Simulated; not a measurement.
# Ba2Cd2Sb2F2, PBE: a self-consistent calculation at fixed positions

Program: an electronic-structure code (development build), plane waves with its own PAW datasets. The cell is strained, with displaced atoms. It was generated, and needn't be a real material.

## Input

Lengths are in Å, energies in eV and positions fractional. Keys for the starting density, mixing and convergence are left out.

```yaml
crystal:
  lattice:
    - [4.56238, 0.04329, 0.009144]
    - [0.04329, 4.668647, 0.081766]
    - [0.019448, 0.173918, 9.928531]
  atoms:
    - { symbol: Ba, position: [0.243713, 0.197381, 0.381059] }
    - { symbol: Ba, position: [0.702898, 0.798682, 0.646493] }
    - { symbol: Cd, position: [0.243232, 0.793285, 0.004343] }
    - { symbol: Cd, position: [0.745677, 0.259823, 0.002986] }
    - { symbol: Sb, position: [0.244765, 0.24874, 0.817609] }
    - { symbol: Sb, position: [0.761609, 0.783354, 0.184547] }
    - { symbol: F, position: [0.245424, 0.756985, 0.4701] }
    - { symbol: F, position: [0.750554, 0.232422, 0.489021] }
kpoints:
  mp_grid: { grid: [4, 4, 2], shift: [0.0, 0.0, 0.5] }
magnetization:
  spin_polarized: false
scf:
  occupations: { method: fermi_dirac }
  lower_state_search: "off"
hamiltonian:
  pseudopotentials: { kind: paw }
  xc: pbe
basis:
  ecutwfc: 420
```

## Result

- Free energy: -43001.5886 eV per cell, -5375.1986 eV per atom (its zero depends on the PAW datasets)
- Energy extrapolated to zero smearing: -43001.5844 eV per cell
- Valence electrons: 104
- k-points at the start of the run: 16
- Spin: not polarised

Electrons near each atom are the smooth valence density's integral over a sphere (radii in Å: Ba 1.40, Cd 1.40, Sb 1.40, F 0.96). The spheres may overlap, only waves up to 11 Å⁻¹ are summed, and the values aren't ionic charges.

| Atom | Electrons |
|---|---|
| Ba 1 | 7.47 |
| Ba 2 | 7.34 |
| Cd 3 | 18.74 |
| Cd 4 | 18.72 |
| Sb 5 | 13.20 |
| Sb 6 | 13.18 |
| F 7 | 6.73 |
| F 8 | 6.71 |

Long-wave Fourier components of the smooth valence density, as its integral over the cell times exp(-iG·r), in electrons:

| h k l | d, Å | Re | Im |
|---|---|---|---|
| 0 0 1 | 9.924 | 24.4 | -1.72 |
| 0 0 2 | 4.962 | 28.8 | 2.21 |
| 0 1 0 | 4.666 | 10.8 | -0.84 |
| 1 0 0 | 4.562 | 0.20 | -0.33 |
| 0 1 1 | 4.280 | 14.6 | -2.21 |
| 0 1 -1 | 4.167 | -12.5 | 2.13 |
| 1 0 1 | 4.150 | 13.1 | -1.22 |
| 1 0 -1 | 4.139 | -10.4 | 2.50 |
| 0 1 2 | 3.460 | 23.7 | -3.60 |
| 1 0 2 | 3.364 | 23.6 | -0.05 |
| 1 0 -2 | 3.352 | -23.4 | -2.23 |
| 0 1 -2 | 3.341 | -18.6 | -0.94 |
| 0 0 3 | 3.308 | 5.97 | -7.65 |
| 1 1 0 | 3.293 | 13.1 | -2.33 |

This state isn't known to be the ground state.
